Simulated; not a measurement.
# I4Te4, PBE: a self-consistent calculation at fixed positions

Program: an electronic-structure code (development build), plane waves with its own PAW datasets. The cell is strained, with displaced atoms. It was generated, and needn't be a real material.

## Input

Lengths are in Å, energies in eV and positions fractional. Keys for the starting density, mixing and convergence are left out.

```yaml
crystal:
  lattice:
    - [-0.044941, 3.974721, -0.035134]
    - [7.639912, -2.070016, -0.046176]
    - [-0.23075, 2.069808, -9.163048]
  atoms:
    - { symbol: I, position: [0.563146, 0.059528, 0.801062] }
    - { symbol: I, position: [0.343244, 0.874306, 0.149617] }
    - { symbol: Te, position: [0.928912, 0.71894, 0.812639] }
    - { symbol: Te, position: [0.009244, 0.301757, 0.177786] }
    - { symbol: I, position: [0.069157, 0.805527, 0.596969] }
    - { symbol: I, position: [0.816956, 0.264337, 0.451483] }
    - { symbol: Te, position: [0.297917, 0.438872, 0.847587] }
    - { symbol: Te, position: [0.729, 0.541528, 0.165971] }
kpoints:
  mp_grid: { grid: [5, 3, 2], shift: [0.0, 0.5, 0.5] }
magnetization:
  spin_polarized: false
scf:
  occupations: { method: fermi_dirac }
  lower_state_search: "off"
hamiltonian:
  pseudopotentials: { kind: paw }
  xc: pbe
basis:
  ecutwfc: 420
```

## Result

- Free energy: -57964.6854 eV per cell, -7245.5857 eV per atom (its zero depends on the PAW datasets)
- Energy extrapolated to zero smearing: -57964.6577 eV per cell
- Valence electrons: 132
- k-points at the start of the run: 15
- Spin: not polarised

Electrons near each atom are the smooth valence density's integral over a sphere (radii in Å: I 1.40, Te 1.40). The spheres may overlap, only waves up to 11 Å⁻¹ are summed, and the values aren't ionic charges.

| Atom | Electrons |
|---|---|
| I 1 | 15.11 |
| I 2 | 15.06 |
| Te 3 | 14.61 |
| Te 4 | 14.27 |
| I 5 | 15.63 |
| I 6 | 15.16 |
| Te 7 | 14.02 |
| Te 8 | 14.18 |

Long-wave Fourier components of the smooth valence density, as its integral over the cell times exp(-iG·r), in electrons:

| h k l | d, Å | Re | Im |
|---|---|---|---|
| 0 0 1 | 9.146 | 14.5 | 6.24 |
| 0 1 0 | 7.615 | -5.54 | 3.21 |
| 0 1 -1 | 5.893 | 6.03 | -4.87 |
| 0 1 1 | 5.812 | -24.2 | 15.7 |
| 0 0 2 | 4.573 | -25.6 | -9.51 |
| 0 1 -2 | 3.945 | -17.6 | -1.38 |
| 0 1 2 | 3.896 | 20.3 | -11.3 |
| 0 2 0 | 3.808 | -13.5 | 18.4 |
| 1 -1 1 | 3.798 | 16.3 | 13.3 |
| 1 -1 0 | 3.766 | -24.8 | -11.7 |
| 1 0 1 | 3.754 | -7.91 | -12.2 |
| 1 0 0 | 3.733 | 14.1 | 5.01 |
| 0 2 -1 | 3.533 | 10.1 | -4.06 |
| 0 2 1 | 3.498 | 33.9 | 2.49 |

This state isn't known to be the ground state.
